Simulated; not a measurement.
# NiSnF6, RPBE: a self-consistent calculation at fixed positions

Program: an electronic-structure code (development build), plane waves with its own PAW datasets. The cell is a slab in vacuum. It was generated, and needn't be a real material.

## Input

Lengths are in Å, energies in eV and positions fractional. Keys for the starting density, mixing and convergence are left out.

```yaml
crystal:
  lattice:
    - [5.033998, 0.0, 0.0]
    - [-0.141407, -5.447947, 0.0]
    - [0.0, 0.0, 20.10580378]
  atoms:
    - { symbol: Ni, position: [0.928485, 0.879902, 0.5772365] }
    - { symbol: Sn, position: [0.438054, 0.360575, 0.57533124] }
    - { symbol: F, position: [0.665632, 0.793614, 0.42643114] }
    - { symbol: F, position: [0.160462, 0.895028, 0.47817364] }
    - { symbol: F, position: [0.544976, 0.054498, 0.54950644] }
    - { symbol: F, position: [0.736123, 0.505773, 0.53164685] }
    - { symbol: F, position: [0.214083, 0.41058, 0.49803069] }
    - { symbol: F, position: [0.838113, 0.299108, 0.4227635] }
kpoints:
  mp_grid: { grid: [4, 4, 1], shift: [0.5, 0.0, 0.0] }
magnetization:
  spin_polarized: true
scf:
  occupations: { method: fermi_dirac }
hamiltonian:
  pseudopotentials: { kind: paw }
  xc: rpbe
efield:
  axis: 3
  dipole_correction: true
basis:
  ecutwfc: 420
```

## Result

- Free energy: -16727.7462 eV per cell, -2090.9683 eV per atom (its zero depends on the PAW datasets)
- Energy extrapolated to zero smearing: -16727.6373 eV per cell
- Valence electrons: 74
- k-points at the start of the run: 8
- Spin: collinear
- Total spin moment of the cell: about 4.0 μB

Electrons near each atom are the smooth valence density's integral over a sphere (radii in Å: Ni 1.38, Sn 1.40, F 0.96). The spheres may overlap, only waves up to 11 Å⁻¹ are summed, and the values aren't ionic charges. The spin moments are the program's own, from other spheres that don't overlap.

| Atom | Electrons | Spin moment, μB |
|---|---|---|
| Ni 1 | 16.61 | 1.31 |
| Sn 2 | 12.90 | 0.01 |
| F 3 | 6.28 | 0.92 |
| F 4 | 6.43 | 0.49 |
| F 5 | 6.76 | 0.03 |
| F 6 | 6.71 | 0.04 |
| F 7 | 6.67 | 0.07 |
| F 8 | 6.26 | 0.95 |

Long-wave Fourier components of the smooth valence density, as the integral over the cell of the density times exp(-iG·r), in electrons:

| h k l | d, Å | Re | Im |
|---|---|---|---|
| 0 0 1 | 20.106 | -67.7 | 10.5 |
| 0 0 2 | 10.053 | 50.9 | -18.2 |
| 0 0 3 | 6.702 | -28.1 | 21.5 |
| 0 1 0 | 5.448 | 3.33 | 0.85 |
| 0 1 1 | 5.258 | -2.75 | 1.42 |
| 0 1 -1 | 5.258 | -2.60 | -2.89 |
| 1 0 0 | 5.032 | 2.25 | 9.90 |
| 0 0 4 | 5.027 | 5.25 | -20.1 |
| 1 0 1 | 4.882 | -0.97 | -8.88 |
| 1 0 -1 | 4.882 | -3.11 | -7.56 |
| 0 1 2 | 4.790 | 0.85 | -3.36 |
| 0 1 -2 | 4.790 | 0.80 | 4.08 |
| 1 0 2 | 4.500 | 0.11 | 4.96 |
| 1 0 -2 | 4.500 | 2.74 | 2.25 |

This state isn't known to be the ground state.
